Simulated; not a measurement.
# Rb4, HSE06: a self-consistent calculation at fixed positions

Program: an electronic-structure code (development build), plane waves with its own PAW datasets. The cell is a known structure type with other elements put in, at an estimated volume. It was generated, and needn't be a real material.

## Input

Lengths are in Å, energies in eV and positions fractional. Keys for the starting density, mixing and convergence are left out.

```yaml
crystal:
  lattice:
    - [6.128016, 0.0, 0.0]
    - [0.0, 6.128016, 0.0]
    - [0.0, 0.0, 4.239681]
  atoms:
    - { symbol: Rb, position: [0.0, 0.0, 0.0] }
    - { symbol: Rb, position: [0.5, 0.5, 0.0] }
    - { symbol: Rb, position: [0.0, 0.5, 0.625] }
    - { symbol: Rb, position: [0.5, 0.0, 0.375] }
kpoints:
  mp_grid: { grid: [2, 2, 3], shift: [0, 0, 0] }
magnetization:
  spin_polarized: false
scf:
  occupations: { method: methfessel_paxton, width: 0.0452 }
hamiltonian:
  pseudopotentials: { kind: paw }
  xc: hse06
basis:
  ecutwfc: 420
```

## Result

The hybrid ran on the mesh above. Its free energy and density were then corrected to a 3×3×4 mesh, by adding the change that a PBE run showed between the two meshes.

- Free energy: -13075.4523 eV per cell, -3268.8631 eV per atom (its zero depends on the PAW datasets)
- Valence electrons: 36
- k-points at the start of the run: 6
- Spin: not polarised

Electrons near each atom are the smooth valence density's integral over a sphere (radii in Å: Rb 1.40). The spheres may overlap, only waves up to 11 Å⁻¹ are summed, and the values aren't ionic charges.

| Atom | Electrons |
|---|---|
| Rb 1 | 7.52 |
| Rb 2 | 7.52 |
| Rb 3 | 7.52 |
| Rb 4 | 7.52 |

Long-wave Fourier components of the smooth valence density, as its integral over the cell times exp(-iG·r), in electrons:

| h k l | d, Å | Re | Im |
|---|---|---|---|
| 0 0 1 | 4.240 | 3.30 | 0.00 |
| 0 1 1 | 3.487 | 0.00 | -6.85 |
| 0 1 -1 | 3.487 | 0.00 | 6.85 |
| 1 0 1 | 3.487 | 0.00 | 6.85 |
| 1 0 -1 | 3.487 | 0.00 | -6.85 |
| 0 2 0 | 3.064 | 16.9 | 0.00 |
| 2 0 0 | 3.064 | 16.9 | 0.00 |
| 1 1 1 | 3.030 | 14.2 | 0.00 |
| 1 1 -1 | 3.030 | 14.2 | 0.00 |
| 1 -1 1 | 3.030 | 14.2 | 0.00 |
| 1 -1 -1 | 3.030 | 14.2 | 0.00 |
| 0 2 1 | 2.483 | 1.85 | 0.00 |
| 0 2 -1 | 2.483 | 1.85 | 0.00 |
| 2 0 1 | 2.483 | 1.85 | 0.00 |

This state isn't known to be the ground state.
